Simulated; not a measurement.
# SrS2Cu2, r2SCAN +U: a self-consistent calculation at fixed positions

Program: an electronic-structure code (development build), plane waves with its own PAW datasets. The cell is a known structure type with other elements put in, then strained and with its atoms displaced. It was generated, and needn't be a real material.

## Input

Lengths are in Å, energies in eV and positions fractional. Keys for the starting density, mixing and convergence are left out.

```yaml
crystal:
  lattice:
    - [-0.064127, 3.87956, 0.102382]
    - [3.818806, -0.064127, -0.001186]
    - [1.879275, 1.740642, -6.250303]
  atoms:
    - { symbol: Sr, position: [0.996084, 0.991762, 0.001175] }
    - { symbol: S, position: [0.361797, 0.351122, 0.279397] }
    - { symbol: S, position: [0.649262, 0.633678, 0.723719] }
    - { symbol: Cu, position: [0.747205, 0.25155, 0.501895] }
    - { symbol: Cu, position: [0.251374, 0.746007, 0.501205] }
kpoints:
  mp_grid: { grid: [5, 5, 3], shift: [0.0, 0.0, 0.0] }
magnetization:
  spin_polarized: false
scf:
  occupations: { method: fermi_dirac }
hamiltonian:
  pseudopotentials: { kind: paw }
  xc: r2scan
  hubbard:
    projectors: all-electron-ortho-atomic
    sites: [{ species: Cu, l: d, u_eff: 4.6 }]
basis:
  ecutwfc: 500
```

## Result

- Free energy: -18633.8144 eV per cell, -3726.7629 eV per atom (its zero depends on the PAW datasets)
- Energy extrapolated to zero smearing: -18633.8143 eV per cell
- Valence electrons: 60
- k-points at the start of the run: 38
- Spin: not polarised

Electrons near each atom are the smooth valence density's integral over a sphere (radii in Å: Sr 1.40, S 1.32, Cu 1.40). The spheres may overlap, only waves up to 11 Å⁻¹ are summed, and the values aren't ionic charges.

| Atom | Electrons |
|---|---|
| Sr 1 | 7.98 |
| S 2 | 5.49 |
| S 3 | 5.49 |
| Cu 4 | 18.75 |
| Cu 5 | 18.74 |

Eigenvalues of the Hubbard occupation matrices (for one spin):

- Cu 4 3d: 0.98 0.99 0.99 0.99 0.99
- Cu 5 3d: 0.99 0.99 0.99 0.99 0.99

Long-wave Fourier components of the smooth valence density, as its integral over the cell times exp(-iG·r), in electrons:

| h k l | d, Å | Re | Im |
|---|---|---|---|
| 0 0 1 | 6.294 | -29.3 | 0.30 |
| 1 0 0 | 3.759 | 0.81 | 0.30 |
| 0 1 0 | 3.654 | 0.57 | 0.07 |
| 0 1 1 | 3.652 | 1.58 | 0.07 |
| 1 0 1 | 3.649 | 1.21 | 0.31 |
| 0 0 2 | 3.147 | 29.2 | -0.55 |
| 1 0 -1 | 2.925 | 9.35 | 0.04 |
| 0 1 -1 | 2.825 | 8.77 | 0.49 |
| 0 1 2 | 2.823 | 7.64 | 0.28 |
| 1 0 2 | 2.774 | 7.71 | -0.16 |
| 1 -1 0 | 2.765 | -19.4 | -0.41 |
| 1 1 1 | 2.675 | -19.5 | 0.22 |
| 1 -1 -1 | 2.567 | 30.2 | 0.15 |
| 1 -1 1 | 2.498 | 29.8 | -0.42 |

This state isn't known to be the ground state.
